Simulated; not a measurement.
# F4Cs2Au, r2SCAN: a self-consistent calculation at fixed positions

Program: an electronic-structure code (development build), plane waves with its own PAW datasets. The cell is a known structure type with other elements put in, then strained and with its atoms displaced. It was generated, and needn't be a real material.

## Input

Lengths are in Å, energies in eV and positions fractional. Keys for the starting density, mixing and convergence are left out.

```yaml
crystal:
  lattice:
    - [-0.033244, 4.448948, 0.007789]
    - [4.39934, -0.033244, -0.05816]
    - [2.273139, 2.195787, -6.940881]
  atoms:
    - { symbol: F, position: [0.131023, 0.142955, 0.694154] }
    - { symbol: F, position: [0.858922, 0.851054, 0.299771] }
    - { symbol: Cs, position: [0.354231, 0.365496, 0.273016] }
    - { symbol: Cs, position: [0.623572, 0.608867, 0.729303] }
    - { symbol: F, position: [0.512771, 0.021726, 0.004517] }
    - { symbol: F, position: [0.00174, 0.495997, 0.008878] }
    - { symbol: Au, position: [0.01318, 0.018835, 0.970755] }
kpoints:
  mp_grid: { grid: [4, 4, 3], shift: [0.5, 0.5, 0.0] }
magnetization:
  spin_polarized: false
scf:
  occupations: { method: cold, width: 0.038 }
  lower_state_search: "off"
hamiltonian:
  pseudopotentials: { kind: paw }
  xc: r2scan
basis:
  ecutwfc: 500
```

## Result

- Free energy: -27776.5732 eV per cell, -3968.0819 eV per atom (its zero depends on the PAW datasets)
- Energy extrapolated to zero smearing: -27776.5713 eV per cell
- Valence electrons: 65
- k-points at the start of the run: 24
- Spin: not polarised

Electrons near each atom are the smooth valence density's integral over a sphere (radii in Å: F 0.96, Cs 1.40, Au 1.40). The spheres may overlap, only waves up to 11 Å⁻¹ are summed, and the values aren't ionic charges.

| Atom | Electrons |
|---|---|
| F 1 | 6.77 |
| F 2 | 6.67 |
| Cs 3 | 6.72 |
| Cs 4 | 6.72 |
| F 5 | 6.74 |
| F 6 | 6.73 |
| Au 7 | 17.93 |

Long-wave Fourier components of the smooth valence density, as its integral over the cell times exp(-iG·r), in electrons:

| h k l | d, Å | Re | Im |
|---|---|---|---|
| 0 0 1 | 6.914 | 24.0 | 2.38 |
| 1 0 0 | 4.239 | 16.2 | -0.96 |
| 1 0 1 | 4.231 | 14.3 | 1.60 |
| 0 1 1 | 4.223 | 15.6 | -0.08 |
| 0 1 0 | 4.160 | 14.9 | -3.11 |
| 0 0 2 | 3.457 | 7.14 | 3.55 |
| 0 1 2 | 3.224 | 6.90 | 2.22 |
| 1 0 -1 | 3.206 | 6.90 | -2.42 |
| 1 0 2 | 3.196 | 6.32 | 3.07 |
| 1 -1 0 | 3.151 | 18.7 | 0.38 |
| 0 1 -1 | 3.141 | 5.95 | -4.23 |
| 1 1 1 | 3.104 | 18.4 | 3.04 |
| 1 -1 -1 | 2.890 | -3.77 | -2.21 |
| 1 1 2 | 2.849 | -5.57 | 3.20 |

This state isn't known to be the ground state.
